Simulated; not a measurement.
# LiCs2F6Ga, PBEsol: a self-consistent calculation at fixed positions

Program: an electronic-structure code (development build), plane waves with its own PAW datasets. The cell is disordered. It was generated, and needn't be a real material.

## Input

Lengths are in Å, energies in eV and positions fractional. Keys for the starting density, mixing and convergence are left out.

```yaml
crystal:
  lattice:
    - [6.262085, -0.722265, 1.143573]
    - [-0.984715, 5.273615, 0.334385]
    - [-0.808223, -0.052694, 5.305043]
  atoms:
    - { symbol: Li, position: [0.386055, 0.26211, 0.865426] }
    - { symbol: Cs, position: [0.708603, 0.196263, 0.309056] }
    - { symbol: Cs, position: [0.929051, 0.796252, 0.82092] }
    - { symbol: F, position: [0.236598, 0.247296, 0.521059] }
    - { symbol: F, position: [0.403912, 0.485828, 0.326424] }
    - { symbol: F, position: [0.339677, 0.703341, 0.858203] }
    - { symbol: F, position: [0.542982, 0.974245, 0.794513] }
    - { symbol: F, position: [0.162166, 0.531009, 0.273302] }
    - { symbol: F, position: [0.134486, 0.418468, 0.992419] }
    - { symbol: Ga, position: [0.202688, 0.922657, 0.300318] }
kpoints:
  mp_grid: { grid: [3, 4, 4], shift: [0.0, 0.0, 0.0] }
magnetization:
  spin_polarized: false
scf:
  occupations: { method: tetrahedron }
  lower_state_search: "off"
hamiltonian:
  pseudopotentials: { kind: paw }
  xc: pbesol
basis:
  ecutwfc: 420
```

## Result

- Free energy: -19911.2263 eV per cell, -1991.1226 eV per atom (its zero depends on the PAW datasets)
- Valence electrons: 76
- k-points at the start of the run: 26
- Spin: not polarised

Electrons near each atom are the smooth valence density's integral over a sphere (radii in Å: Li 1.40, Cs 1.40, F 0.96, Ga 1.40). The spheres may overlap, only waves up to 11 Å⁻¹ are summed, and the values aren't ionic charges.

| Atom | Electrons |
|---|---|
| Li 1 | 2.70 |
| Cs 2 | 6.72 |
| Cs 3 | 6.73 |
| F 4 | 6.69 |
| F 5 | 6.67 |
| F 6 | 6.57 |
| F 7 | 6.65 |
| F 8 | 6.71 |
| F 9 | 6.65 |
| Ga 10 | 11.85 |

Long-wave Fourier components of the smooth valence density, as its integral over the cell times exp(-iG·r), in electrons:

| h k l | d, Å | Re | Im |
|---|---|---|---|
| 1 0 0 | 6.144 | -1.14 | -28.5 |
| 0 0 1 | 5.341 | 0.44 | -8.84 |
| 0 1 0 | 5.141 | -0.44 | 1.13 |
| 1 -1 0 | 4.639 | -5.83 | 6.18 |
| 1 0 1 | 4.145 | -8.54 | -3.15 |
| 1 0 -1 | 3.926 | 12.6 | 8.16 |
| 0 1 1 | 3.886 | -9.53 | 14.2 |
| 1 -1 -1 | 3.576 | -4.02 | 6.53 |
| 0 1 -1 | 3.545 | 0.93 | 0.72 |
| 1 1 0 | 3.488 | -0.90 | 10.2 |
| 1 -1 1 | 3.433 | -13.3 | 8.13 |
| 2 0 0 | 3.072 | -12.1 | -6.62 |
| 1 1 1 | 3.054 | -3.33 | -11.1 |
| 2 -1 0 | 3.042 | 4.93 | -8.58 |

This state isn't known to be the ground state.
